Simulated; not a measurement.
# Na2Ge2Al2, PBE: a self-consistent calculation at fixed positions

Program: an electronic-structure code (development build), plane waves with its own PAW datasets. The cell matches entry 7221266 of the Crystallography Open Database, at 1.005 times its volume per atom.

## Input

Lengths are in Å, energies in eV and positions fractional. Keys for the starting density, mixing and convergence are left out.

```yaml
crystal:
  lattice:
    - [4.171491, 0.0, 0.0]
    - [0.0, 4.171491, 0.0]
    - [0.0, 0.0, 7.440362]
  atoms:
    - { symbol: Na, position: [0.25, 0.25, 0.618] }
    - { symbol: Na, position: [0.75, 0.75, 0.382] }
    - { symbol: Ge, position: [0.25, 0.25, 0.217] }
    - { symbol: Ge, position: [0.75, 0.75, 0.783] }
    - { symbol: Al, position: [0.75, 0.25, 0.0] }
    - { symbol: Al, position: [0.25, 0.75, 0.0] }
kpoints:
  mp_grid: { grid: [4, 4, 3], shift: [0.0, 0.0, 0.0] }
magnetization:
  spin_polarized: false
scf:
  occupations: { method: fermi_dirac }
  lower_state_search: "off"
hamiltonian:
  pseudopotentials: { kind: paw }
  xc: pbe
basis:
  ecutwfc: 420
```

## Result

- Free energy: -12638.7832 eV per cell, -2106.4639 eV per atom (its zero depends on the PAW datasets)
- Energy extrapolated to zero smearing: -12638.7515 eV per cell
- Valence electrons: 52
- k-points at the start of the run: 12
- Spin: not polarised

Electrons near each atom are the smooth valence density's integral over a sphere (radii in Å: Na 1.40, Ge 1.40, Al 1.40). The spheres may overlap, only waves up to 11 Å⁻¹ are summed, and the values aren't ionic charges.

| Atom | Electrons |
|---|---|
| Na 1 | 8.26 |
| Na 2 | 8.26 |
| Ge 3 | 13.05 |
| Ge 4 | 13.05 |
| Al 5 | 2.11 |
| Al 6 | 2.11 |

Long-wave Fourier components of the smooth valence density, as its integral over the cell times exp(-iG·r), in electrons:

| h k l | d, Å | Re | Im |
|---|---|---|---|
| 0 0 1 | 7.440 | -2.32 | 0.00 |
| 0 0 2 | 3.720 | -16.7 | 0.00 |
| 0 1 1 | 3.639 | -11.5 | 0.00 |
| 0 1 -1 | 3.639 | 11.5 | 0.00 |
| 1 0 1 | 3.639 | -11.5 | 0.00 |
| 1 0 -1 | 3.639 | 11.5 | 0.00 |
| 1 1 0 | 2.950 | -31.5 | 0.00 |
| 1 -1 0 | 2.950 | 31.5 | 0.00 |
| 0 1 2 | 2.776 | -20.3 | 0.00 |
| 0 1 -2 | 2.776 | 20.3 | 0.00 |
| 1 0 2 | 2.776 | -20.3 | 0.00 |
| 1 0 -2 | 2.776 | 20.3 | 0.00 |
| 1 1 1 | 2.742 | 6.28 | 0.00 |
| 1 1 -1 | 2.742 | 6.28 | 0.00 |

This state isn't known to be the ground state.
